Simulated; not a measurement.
# F8Hg3Cs2, PBE: a self-consistent calculation at fixed positions

Program: an electronic-structure code (development build), plane waves with its own PAW datasets. The cell is a known structure type with other elements put in, at an estimated volume. It was generated, and needn't be a real material.

## Input

Lengths are in Å, energies in eV and positions fractional. Keys for the starting density, mixing and convergence are left out.

```yaml
crystal:
  lattice:
    - [5.94469, 0.0, 0.0]
    - [2.972345, -8.652773, 0.0]
    - [1.899145, 0.0, -5.827657]
  atoms:
    - { symbol: F, position: [0.72101, 0.38498, 0.0633] }
    - { symbol: F, position: [0.10599, 0.61502, 0.0633] }
    - { symbol: Hg, position: [0.31906, 0.38868, 0.2081] }
    - { symbol: Hg, position: [0.70774, 0.61132, 0.2081] }
    - { symbol: Hg, position: [0.6267, 0.0, 0.133] }
    - { symbol: Cs, position: [0.74582, 0.24876, 0.5707] }
    - { symbol: Cs, position: [0.99458, 0.75124, 0.5707] }
    - { symbol: F, position: [0.9798, 0.0, 0.9] }
    - { symbol: F, position: [0.5067, 0.0, 0.4971] }
    - { symbol: F, position: [0.31705, 0.1963, 0.012] }
    - { symbol: F, position: [0.51335, 0.8037, 0.012] }
    - { symbol: F, position: [0.16879, 0.38982, 0.5705] }
    - { symbol: F, position: [0.55861, 0.61018, 0.5705] }
kpoints:
  mp_grid: { grid: [4, 2, 3], shift: [0.5, 0.0, 0.5] }
magnetization:
  spin_polarized: false
scf:
  occupations: { method: methfessel_paxton, width: 0.0213 }
  lower_state_search: "off"
hamiltonian:
  pseudopotentials: { kind: paw }
  xc: pbe
basis:
  ecutwfc: 420
```

## Result

- Free energy: -59248.1138 eV per cell, -4557.5472 eV per atom (its zero depends on the PAW datasets)
- Energy extrapolated to zero smearing: -59248.1138 eV per cell
- Valence electrons: 134
- k-points at the start of the run: 12
- Spin: not polarised

Electrons near each atom are the smooth valence density's integral over a sphere (radii in Å: F 0.96, Hg 1.40, Cs 1.40). The spheres may overlap, only waves up to 11 Å⁻¹ are summed, and the values aren't ionic charges.

| Atom | Electrons |
|---|---|
| F 1 | 6.62 |
| F 2 | 6.62 |
| Hg 3 | 18.45 |
| Hg 4 | 18.45 |
| Hg 5 | 18.45 |
| Cs 6 | 6.68 |
| Cs 7 | 6.68 |
| F 8 | 6.60 |
| F 9 | 6.61 |
| F 10 | 6.60 |
| F 11 | 6.60 |
| F 12 | 6.62 |
| F 13 | 6.62 |

Long-wave Fourier components of the smooth valence density, as its integral over the cell times exp(-iG·r), in electrons:

| h k l | d, Å | Re | Im |
|---|---|---|---|
| 0 1 0 | 8.653 | -12.3 | 0.00 |
| 0 0 1 | 5.828 | 21.2 | -36.9 |
| 1 0 0 | 5.373 | -25.6 | 13.8 |
| 1 1 0 | 5.373 | -25.6 | 13.8 |
| 0 1 1 | 4.834 | 7.55 | 14.8 |
| 0 1 -1 | 4.834 | 7.55 | -14.8 |
| 1 0 1 | 4.700 | 2.18 | 26.0 |
| 1 1 1 | 4.700 | 2.18 | 26.0 |
| 0 2 0 | 4.326 | 17.3 | 0.00 |
| 1 2 0 | 4.037 | 11.4 | 8.98 |
| 1 -1 0 | 4.037 | 11.4 | 8.98 |
| 1 2 1 | 3.727 | 4.24 | -8.26 |
| 1 -1 1 | 3.727 | 4.24 | -8.26 |
| 0 2 1 | 3.474 | 6.59 | -13.7 |

This state isn't known to be the ground state.
